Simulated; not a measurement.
# BrReO6Ba2, a composed functional: a self-consistent calculation at fixed positions

Program: an electronic-structure code (development build), plane waves with its own PAW datasets. The cell is a known structure type with other elements put in, at an estimated volume. It was generated, and needn't be a real material.

## Input

Lengths are in Å, energies in eV and positions fractional. Keys for the starting density, mixing and convergence are left out.

```yaml
crystal:
  lattice:
    - [0.0, 4.217715, 4.217715]
    - [4.217715, 0.0, 4.217715]
    - [4.217715, 4.217715, 0.0]
  atoms:
    - { symbol: Br, position: [0.5, 0.5, 0.5] }
    - { symbol: Re, position: [0.0, 0.0, 0.0] }
    - { symbol: O, position: [0.75, 0.25, 0.25] }
    - { symbol: O, position: [0.25, 0.75, 0.25] }
    - { symbol: O, position: [0.25, 0.75, 0.75] }
    - { symbol: O, position: [0.75, 0.25, 0.75] }
    - { symbol: O, position: [0.25, 0.25, 0.75] }
    - { symbol: O, position: [0.75, 0.75, 0.25] }
    - { symbol: Ba, position: [0.25, 0.25, 0.25] }
    - { symbol: Ba, position: [0.75, 0.75, 0.75] }
kpoints:
  mp_grid: { grid: [4, 4, 4], shift: [0.0, 0.0, 0.0] }
magnetization:
  spin_polarized: false
scf:
  occupations: { method: fermi_dirac, width: 0.0574 }
  lower_state_search: "off"
hamiltonian:
  pseudopotentials: { kind: paw }
  xc: { exchange: slater, correlation: vwn5 }
basis:
  ecutwfc: 420
```

## Result

- Free energy: -28193.3117 eV per cell, -2819.3312 eV per atom (its zero depends on the PAW datasets)
- Energy extrapolated to zero smearing: -28193.2667 eV per cell
- Valence electrons: 78
- k-points at the start of the run: 8
- Spin: not polarised

Electrons near each atom are the smooth valence density's integral over a sphere (radii in Å: Br 1.40, Re 1.40, O 0.95, Ba 1.40). The spheres may overlap, only waves up to 11 Å⁻¹ are summed, and the values aren't ionic charges.

| Atom | Electrons |
|---|---|
| Br 1 | 6.24 |
| Re 2 | 13.59 |
| O 3 | 5.56 |
| O 4 | 5.56 |
| O 5 | 5.56 |
| O 6 | 5.56 |
| O 7 | 5.56 |
| O 8 | 5.56 |
| Ba 9 | 7.33 |
| Ba 10 | 7.33 |

Long-wave Fourier components of the smooth valence density, as its integral over the cell times exp(-iG·r), in electrons:

| h k l | d, Å | Re | Im |
|---|---|---|---|
| 0 0 1 | 4.870 | 6.78 | 0.00 |
| 0 1 0 | 4.870 | 6.78 | 0.00 |
| 1 0 0 | 4.870 | 6.78 | 0.00 |
| 1 1 1 | 4.870 | 6.78 | 0.00 |
| 0 1 1 | 4.218 | 14.1 | 0.00 |
| 1 0 1 | 4.218 | 14.1 | 0.00 |
| 1 1 0 | 4.218 | 14.1 | 0.00 |
| 0 1 -1 | 2.982 | 8.43 | 0.00 |
| 1 0 -1 | 2.982 | 8.43 | 0.00 |
| 1 1 2 | 2.982 | 8.43 | 0.00 |
| 1 2 1 | 2.982 | 8.43 | 0.00 |
| 1 -1 0 | 2.982 | 8.43 | 0.00 |
| 2 1 1 | 2.982 | 8.43 | 0.00 |
| 0 1 2 | 2.543 | 4.84 | 0.00 |

This state isn't known to be the ground state.
